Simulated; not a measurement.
# S8La4AuLi, PBE: a self-consistent calculation at fixed positions

Program: an electronic-structure code (development build), plane waves with its own PAW datasets. The cell is a known structure type with other elements put in, at an estimated volume. It was generated, and needn't be a real material.

## Input

Lengths are in Å, energies in eV and positions fractional. Keys for the starting density, mixing and convergence are left out.

```yaml
crystal:
  lattice:
    - [-6.468192, 0.0, 0.0]
    - [0.0, -6.461352, 0.0]
    - [0.0, 3.230676, 6.989593]
  atoms:
    - { symbol: S, position: [0.747, 0.7532, 0.0] }
    - { symbol: S, position: [0.253, 0.2468, 0.0] }
    - { symbol: S, position: [0.747, 0.2468, 0.0] }
    - { symbol: S, position: [0.253, 0.7532, 0.0] }
    - { symbol: La, position: [0.0, 0.14907, 0.29814] }
    - { symbol: La, position: [0.0, 0.85093, 0.70186] }
    - { symbol: La, position: [0.5, 0.35036, 0.70072] }
    - { symbol: La, position: [0.5, 0.64964, 0.29928] }
    - { symbol: Au, position: [0.5, 0.0, 0.0] }
    - { symbol: S, position: [0.7508, 0.0, 0.5] }
    - { symbol: S, position: [0.2492, 0.5, 0.5] }
    - { symbol: S, position: [0.2492, 0.0, 0.5] }
    - { symbol: S, position: [0.7508, 0.5, 0.5] }
    - { symbol: Li, position: [0.0, 0.5, 0.0] }
kpoints:
  mp_grid: { grid: [3, 3, 3], shift: [0.5, 0.0, 0.5] }
magnetization:
  spin_polarized: false
scf:
  occupations: { method: cold, width: 0.0656 }
  lower_state_search: "off"
hamiltonian:
  pseudopotentials: { kind: paw }
  xc: pbe
basis:
  ecutwfc: 420
```

## Result

- Free energy: -45591.8754 eV per cell, -3256.5625 eV per atom (its zero depends on the PAW datasets)
- Energy extrapolated to zero smearing: -45591.8754 eV per cell
- Valence electrons: 114
- k-points at the start of the run: 8
- Spin: not polarised

Electrons near each atom are the smooth valence density's integral over a sphere (radii in Å: S 1.32, La 1.40, Au 1.40, Li 1.40). The spheres may overlap, only waves up to 11 Å⁻¹ are summed, and the values aren't ionic charges.

| Atom | Electrons |
|---|---|
| S 1 | 5.55 |
| S 2 | 5.55 |
| S 3 | 5.55 |
| S 4 | 5.55 |
| La 5 | 8.35 |
| La 6 | 8.35 |
| La 7 | 8.35 |
| La 8 | 8.35 |
| Au 9 | 18.32 |
| S 10 | 5.60 |
| S 11 | 5.60 |
| S 12 | 5.60 |
| S 13 | 5.60 |
| Li 14 | 3.07 |

Long-wave Fourier components of the smooth valence density, as its integral over the cell times exp(-iG·r), in electrons:

| h k l | d, Å | Re | Im |
|---|---|---|---|
| 0 0 1 | 6.990 | 8.84 | 0.00 |
| 1 0 0 | 6.468 | -14.6 | 0.00 |
| 0 1 0 | 5.865 | 14.4 | 0.00 |
| 0 1 -1 | 5.865 | 14.4 | 0.00 |
| 1 0 1 | 4.747 | -13.4 | 0.00 |
| 1 0 -1 | 4.747 | -13.4 | 0.00 |
| 1 1 0 | 4.345 | -1.50 | 0.00 |
| 1 1 -1 | 4.345 | -1.50 | 0.00 |
| 1 -1 0 | 4.345 | -1.50 | 0.00 |
| 1 -1 1 | 4.345 | -1.50 | 0.00 |
| 0 1 1 | 3.779 | 11.9 | 0.00 |
| 0 1 -2 | 3.779 | 11.9 | 0.00 |
| 0 0 2 | 3.495 | 25.4 | 0.00 |
| 1 1 1 | 3.263 | -31.8 | 0.00 |

This state isn't known to be the ground state.
